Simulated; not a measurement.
# SrPb, a composed functional: a self-consistent calculation at fixed positions

Program: an electronic-structure code (development build), plane waves with its own PAW datasets. The system is an isolated atom, molecule or cluster in a periodic box.

## Input

Lengths are in Å, energies in eV and positions fractional. Keys for the starting density, mixing and convergence are left out.

```yaml
crystal:
  lattice:
    - [12.806244, 0.0, 0.0]
    - [0.0, 12.806244, 0.0]
    - [0.0, 0.0, 12.806244]
  atoms:
    - { symbol: Sr, position: [0.5, 0.5, 0.359574959], spin: 1.0 }
    - { symbol: Pb, position: [0.5, 0.5, 0.640425041], spin: 1.0 }
kpoints:
  mp_grid: { grid: [1, 1, 1], shift: [0.0, 0.0, 0.0] }
magnetization:
  spin_polarized: true
scf:
  occupations: { method: fermi_dirac }
hamiltonian:
  pseudopotentials: { kind: paw }
  xc:
    exchange: { pbe: { weight: 1.0, kappa: 0.721, mu: 0.2479 } }
    correlation: pbesol
basis:
  ecutwfc: 420
```

## Result

- Free energy: -15529.1539 eV per cell, -7764.5770 eV per atom (its zero depends on the PAW datasets)
- Energy extrapolated to zero smearing: -15529.1090 eV per cell
- Valence electrons: 24
- k-points at the start of the run: 1
- Spin: collinear
- Total spin moment of the cell: about 2.0 μB

Electrons near each atom are the smooth valence density's integral over a sphere (radii in Å: Sr 1.40, Pb 1.40). The spheres may overlap, only waves up to 11 Å⁻¹ are summed, and the values aren't ionic charges. The spin moments are the program's own, from other spheres that don't overlap.

| Atom | Electrons | Spin moment, μB |
|---|---|---|
| Sr 1 | 7.90 | 0.04 |
| Pb 2 | 11.89 | 0.90 |

Long-wave Fourier components of the smooth valence density, as its integral over the cell times exp(-iG·r), in electrons:

| h k l | d, Å | Re | Im |
|---|---|---|---|
| 0 0 1 | 12.806 | -14.6 | 3.52 |
| 0 1 0 | 12.806 | -22.8 | 0.00 |
| 1 0 0 | 12.806 | -22.8 | 0.00 |
| 0 1 1 | 9.055 | 13.9 | -3.41 |
| 0 1 -1 | 9.055 | 13.9 | 3.41 |
| 1 0 1 | 9.055 | 13.9 | -3.41 |
| 1 0 -1 | 9.055 | 13.9 | 3.41 |
| 1 1 0 | 9.055 | 21.7 | 0.00 |
| 1 -1 0 | 9.055 | 21.7 | 0.00 |
| 1 1 1 | 7.394 | -13.2 | 3.30 |
| 1 1 -1 | 7.394 | -13.2 | -3.30 |
| 1 -1 1 | 7.394 | -13.2 | 3.30 |
| 1 -1 -1 | 7.394 | -13.2 | -3.30 |
| 0 0 2 | 6.403 | -3.55 | -4.24 |

This state isn't known to be the ground state.
